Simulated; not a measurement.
# U2Bi2, r2SCAN +U: a self-consistent calculation at fixed positions

Program: an electronic-structure code (development build), plane waves with its own PAW datasets. The cell matches entry 9008755 of the Crystallography Open Database, at 1.041 times its volume per atom.

## Input

Lengths are in Å, energies in eV and positions fractional. Keys for the starting density, mixing and convergence are left out.

```yaml
crystal:
  lattice:
    - [0.0, 3.2245993, 3.2245993]
    - [6.44919861, 0.0, 6.44919861]
    - [3.2245993, 3.2245993, 0.0]
  atoms:
    - { symbol: U, position: [0.0, 0.0, 0.0], spin: 2.0 }
    - { symbol: U, position: [0.0, 0.5, 0.0], spin: 2.0 }
    - { symbol: Bi, position: [0.5, 0.25, 0.5] }
    - { symbol: Bi, position: [0.5, 0.75, 0.5] }
kpoints:
  mp_grid: { grid: [5, 3, 5], shift: [0.0, 0.0, 0.0] }
magnetization:
  spin_polarized: true
scf:
  occupations: { method: fermi_dirac }
hamiltonian:
  pseudopotentials: { kind: paw }
  xc: r2scan
  hubbard:
    projectors: all-electron-ortho-atomic
    sites: [{ species: U, l: f, u_eff: 3.42 }]
basis:
  ecutwfc: 500
```

## Result

- Free energy: -53021.1165 eV per cell, -13255.2791 eV per atom (its zero depends on the PAW datasets)
- Energy extrapolated to zero smearing: -53021.1051 eV per cell
- Valence electrons: 58
- k-points at the start of the run: 24
- Spin: collinear
- Total spin moment of the cell: about 5.9 μB

Electrons near each atom are the smooth valence density's integral over a sphere (radii in Å: U 1.40, Bi 1.40). The spheres may overlap, only waves up to 11 Å⁻¹ are summed, and the values aren't ionic charges. The spin moments are the program's own, from other spheres that don't overlap.

| Atom | Electrons | Spin moment, μB |
|---|---|---|
| U 1 | 10.87 | 2.85 |
| U 2 | 10.87 | 2.85 |
| Bi 3 | 13.14 | -0.11 |
| Bi 4 | 13.14 | -0.11 |

Long-wave Fourier components of the smooth valence density, as the integral over the cell of the density times exp(-iG·r), in electrons:

| h k l | d, Å | Re | Im |
|---|---|---|---|
| 0 2 0 | 3.723 | -4.74 | 0.00 |
| 0 0 1 | 3.723 | -4.72 | 0.00 |
| 1 0 0 | 3.723 | -4.72 | 0.00 |
| 1 2 1 | 3.723 | -4.72 | 0.00 |
| 1 0 1 | 3.225 | 29.5 | 0.00 |
| 1 2 0 | 3.225 | 29.5 | 0.00 |
| 0 2 1 | 3.225 | 29.5 | 0.00 |
| 0 2 -1 | 2.280 | 17.4 | 0.00 |
| 1 4 1 | 2.280 | 17.4 | 0.00 |
| 1 -2 0 | 2.280 | 17.4 | 0.00 |
| 1 0 -1 | 2.280 | 17.4 | 0.00 |
| 1 2 2 | 2.280 | 17.4 | 0.00 |
| 2 2 1 | 2.280 | 17.4 | 0.00 |
| 1 -2 1 | 1.944 | -3.93 | 0.00 |

This state isn't known to be the ground state. An open f shell has many self-consistent states, and a run often ends in a higher one.
